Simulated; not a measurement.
# Ni4Sr2Cu2, r2SCAN with spin-orbit coupling: a self-consistent calculation at fixed positions

Program: an electronic-structure code (development build), plane waves with its own PAW datasets. The cell is a known structure type with other elements put in, at an estimated volume. It was generated, and needn't be a real material.

## Input

Lengths are in Å, energies in eV and positions fractional. Keys for the starting density, mixing and convergence are left out.

```yaml
crystal:
  lattice:
    - [4.076838, 0.0, 0.0]
    - [2.038419, -8.720152, 0.0]
    - [0.0, 0.0, -4.032234]
  atoms:
    - { symbol: Ni, position: [0.042, 0.916, 0.75], spin: 2, spin_axis: [0.0, 0.0, -1.0] }
    - { symbol: Ni, position: [0.958, 0.084, 0.25], spin: 2, spin_axis: [0.0, 0.0, -1.0] }
    - { symbol: Sr, position: [0.391, 0.218, 0.75] }
    - { symbol: Sr, position: [0.609, 0.782, 0.25] }
    - { symbol: Ni, position: [0.751, 0.498, 0.75], spin: 2, spin_axis: [0.0, 0.0, -1.0] }
    - { symbol: Ni, position: [0.249, 0.502, 0.25], spin: 2, spin_axis: [0.0, 0.0, -1.0] }
    - { symbol: Cu, position: [0.174, 0.652, 0.75], spin: 1, spin_axis: [0.0, 0.0, -1.0] }
    - { symbol: Cu, position: [0.826, 0.348, 0.25], spin: 1, spin_axis: [0.0, 0.0, -1.0] }
kpoints:
  mp_grid: { grid: [5, 2, 5], shift: [0.0, 0.0, 0.5] }
magnetization:
  noncollinear: true
  spin_orbit: true
scf:
  occupations: { method: fermi_dirac }
hamiltonian:
  pseudopotentials: { kind: paw_fr }
  xc: r2scan
basis:
  ecutwfc: 500
```

## Result

- Free energy: -43734.3164 eV per cell, -5466.7896 eV per atom (its zero depends on the PAW datasets)
- Energy extrapolated to zero smearing: -43734.2046 eV per cell
- Valence electrons: 130
- k-points at the start of the run: 18
- Spin: spinor wavefunctions
- Total spin moment of the cell: about (0.0, 0.0, -0.9) μB

Electrons near each atom are the smooth valence density's integral over a sphere (radii in Å: Ni 1.38, Sr 1.40, Cu 1.40). The spheres may overlap, only waves up to 11 Å⁻¹ are summed, and the values aren't ionic charges. The spin moments are the program's own, under a smooth weight round each atom that overlaps its neighbours', so an atom can show some of a neighbour's spin and they needn't add up to the total.

| Atom | Electrons | Spin moment (x, y, z), μB |
|---|---|---|
| Ni 1 | 17.53 | 0.00, 0.00, -0.35 |
| Ni 2 | 17.53 | 0.00, 0.00, -0.35 |
| Sr 3 | 8.16 | 0.00, 0.00, 0.01 |
| Sr 4 | 8.16 | 0.00, 0.00, 0.01 |
| Ni 5 | 17.53 | 0.00, 0.00, -0.15 |
| Ni 6 | 17.53 | 0.00, 0.00, -0.15 |
| Cu 7 | 18.75 | 0.00, 0.00, -0.03 |
| Cu 8 | 18.75 | 0.00, 0.00, -0.03 |

Long-wave Fourier components of the smooth valence density, as its integral over the cell times exp(-iG·r), in electrons:

| h k l | d, Å | Re | Im |
|---|---|---|---|
| 0 1 0 | 8.720 | -22.4 | 0.00 |
| 0 2 0 | 4.360 | 23.5 | 0.00 |
| 1 0 0 | 3.970 | 35.1 | 0.00 |
| 1 1 0 | 3.970 | 35.1 | 0.00 |
| 0 1 1 | 3.660 | -29.2 | 0.00 |
| 0 1 -1 | 3.660 | 29.2 | 0.00 |
| 1 2 0 | 3.338 | -5.79 | 0.00 |
| 1 -1 0 | 3.338 | -5.79 | 0.00 |
| 0 2 1 | 2.960 | 6.57 | 0.00 |
| 0 2 -1 | 2.960 | -6.57 | 0.00 |
| 0 3 0 | 2.907 | -4.63 | 0.00 |
| 1 0 1 | 2.829 | 11.1 | 0.00 |
| 1 0 -1 | 2.829 | -11.1 | 0.00 |
| 1 1 1 | 2.829 | -11.1 | 0.00 |

This state isn't known to be the ground state.
